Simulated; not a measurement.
# O2Re4Ge4, PBE: a self-consistent calculation at fixed positions

Program: an electronic-structure code (development build), plane waves with its own PAW datasets. The cell is a known structure type with other elements put in, at an estimated volume. It was generated, and needn't be a real material.

## Input

Lengths are in Å, energies in eV and positions fractional. Keys for the starting density, mixing and convergence are left out.

```yaml
crystal:
  lattice:
    - [4.480821, 3.892761, 0.0]
    - [4.480821, -3.892761, 0.0]
    - [0.672306, 0.0, -4.845081]
  atoms:
    - { symbol: O, position: [0.392, 0.392, 0.697] }
    - { symbol: O, position: [0.608, 0.608, 0.303] }
    - { symbol: Re, position: [0.854, 0.496, 0.801] }
    - { symbol: Re, position: [0.504, 0.146, 0.199] }
    - { symbol: Re, position: [0.146, 0.504, 0.199] }
    - { symbol: Re, position: [0.496, 0.854, 0.801] }
    - { symbol: Ge, position: [0.2964, 0.7036, 0.5] }
    - { symbol: Ge, position: [0.7036, 0.2964, 0.5] }
    - { symbol: Ge, position: [0.2167, 0.2167, 0.9857] }
    - { symbol: Ge, position: [0.7833, 0.7833, 0.0143] }
kpoints:
  mp_grid: { grid: [3, 3, 4], shift: [0.0, 0.0, 0.5] }
magnetization:
  spin_polarized: false
scf:
  occupations: { method: fermi_dirac }
  lower_state_search: "off"
hamiltonian:
  pseudopotentials: { kind: paw }
  xc: pbe
basis:
  ecutwfc: 420
```

## Result

- Free energy: -61765.7692 eV per cell, -6176.5769 eV per atom (its zero depends on the PAW datasets)
- Energy extrapolated to zero smearing: -61765.6584 eV per cell
- Valence electrons: 128
- k-points at the start of the run: 12
- Spin: not polarised

Electrons near each atom are the smooth valence density's integral over a sphere (radii in Å: O 0.95, Re 1.40, Ge 1.40). The spheres may overlap, only waves up to 11 Å⁻¹ are summed, and the values aren't ionic charges.

| Atom | Electrons |
|---|---|
| O 1 | 5.65 |
| O 2 | 5.65 |
| Re 3 | 13.99 |
| Re 4 | 13.99 |
| Re 5 | 13.99 |
| Re 6 | 13.99 |
| Ge 7 | 13.56 |
| Ge 8 | 13.56 |
| Ge 9 | 14.52 |
| Ge 10 | 14.52 |

Long-wave Fourier components of the smooth valence density, as its integral over the cell times exp(-iG·r), in electrons:

| h k l | d, Å | Re | Im |
|---|---|---|---|
| 0 1 0 | 5.853 | -20.4 | 0.00 |
| 1 0 0 | 5.853 | -20.4 | 0.00 |
| 0 0 1 | 4.845 | 11.3 | 0.00 |
| 1 1 0 | 4.438 | -22.3 | 0.00 |
| 0 1 1 | 3.910 | 3.45 | 0.00 |
| 1 0 1 | 3.910 | 3.45 | 0.00 |
| 1 -1 0 | 3.893 | -12.4 | 0.00 |
| 0 1 -1 | 3.576 | 17.1 | 0.00 |
| 1 0 -1 | 3.576 | 17.1 | 0.00 |
| 1 1 1 | 3.523 | -26.5 | 0.00 |
| 1 1 -1 | 3.069 | -62.8 | 0.00 |
| 1 -1 1 | 3.035 | 26.2 | 0.00 |
| 1 -1 -1 | 3.035 | 26.2 | 0.00 |
| 0 2 0 | 2.927 | -19.7 | 0.00 |

This state isn't known to be the ground state.
